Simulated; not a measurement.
# Zr2In2Au4, ωPBEh: a self-consistent calculation at fixed positions

Program: an electronic-structure code (development build), plane waves with its own PAW datasets. The cell is a known structure type with other elements put in, at an estimated volume, with no exact symmetry. It was generated, and needn't be a real material.

## Input

Lengths are in Å, energies in eV and positions fractional. Keys for the starting density, mixing and convergence are left out.

```yaml
crystal:
  lattice:
    - [-3.40246122, 0.0246345, 3.40773328]
    - [3.45396753, 0.01564803, 3.45923959]
    - [-0.00898647, 6.58865213, 0.04028153]
  atoms:
    - { symbol: Zr, position: [0.962965, 0.025987, 0.504255] }
    - { symbol: Zr, position: [0.559114, 0.493507, 0.017914] }
    - { symbol: In, position: [0.986744, 0.03796, 0.011128] }
    - { symbol: In, position: [0.488804, 0.54974, 0.49723] }
    - { symbol: Au, position: [0.992156, 0.532868, 0.267503] }
    - { symbol: Au, position: [0.527843, 0.962016, 0.79707] }
    - { symbol: Au, position: [0.94045, 0.52515, 0.70947] }
    - { symbol: Au, position: [0.489543, 0.013329, 0.221818] }
kpoints:
  mp_grid: { grid: [3, 2, 2], shift: [0, 0, 0] }
magnetization:
  spin_polarized: false
scf:
  occupations: { method: fermi_dirac }
hamiltonian:
  pseudopotentials: { kind: paw }
  xc: wpbeh
basis:
  ecutwfc: 420
```

## Result

The hybrid ran on the mesh above. Its free energy and density were then corrected to a 4×4×3 mesh, by adding the change that a PBE run showed between the two meshes.

- Free energy: -72132.7340 eV per cell, -9016.5917 eV per atom (its zero depends on the PAW datasets)
- Valence electrons: 126
- k-points at the start of the run: 8
- Spin: not polarised

Electrons near each atom are the smooth valence density's integral over a sphere (radii in Å: Zr 1.40, In 1.40, Au 1.40). The spheres may overlap, only waves up to 11 Å⁻¹ are summed, and the values aren't ionic charges.

| Atom | Electrons |
|---|---|
| Zr 1 | 9.90 |
| Zr 2 | 10.04 |
| In 3 | 11.60 |
| In 4 | 11.59 |
| Au 5 | 18.06 |
| Au 6 | 18.06 |
| Au 7 | 18.08 |
| Au 8 | 18.07 |

Long-wave Fourier components of the smooth valence density, as its integral over the cell times exp(-iG·r), in electrons:

| h k l | d, Å | Re | Im |
|---|---|---|---|
| 0 0 1 | 6.588 | 1.73 | -2.79 |
| 0 1 0 | 4.888 | 0.11 | 6.99 |
| 1 0 0 | 4.815 | -0.49 | 13.5 |
| 0 1 1 | 3.938 | 10.5 | -4.08 |
| 0 1 -1 | 3.913 | 17.9 | -4.29 |
| 1 0 1 | 3.907 | -14.7 | 1.38 |
| 1 0 -1 | 3.869 | -0.15 | 1.80 |
| 1 1 0 | 3.433 | -22.1 | -6.43 |
| 1 -1 0 | 3.428 | -20.6 | -0.97 |
| 0 0 2 | 3.294 | -16.9 | -3.42 |
| 1 1 1 | 3.060 | 3.38 | -1.84 |
| 1 -1 1 | 3.044 | -4.93 | -0.60 |
| 1 -1 -1 | 3.037 | 2.26 | -3.75 |
| 1 1 -1 | 3.030 | -6.45 | -1.12 |

This state isn't known to be the ground state.
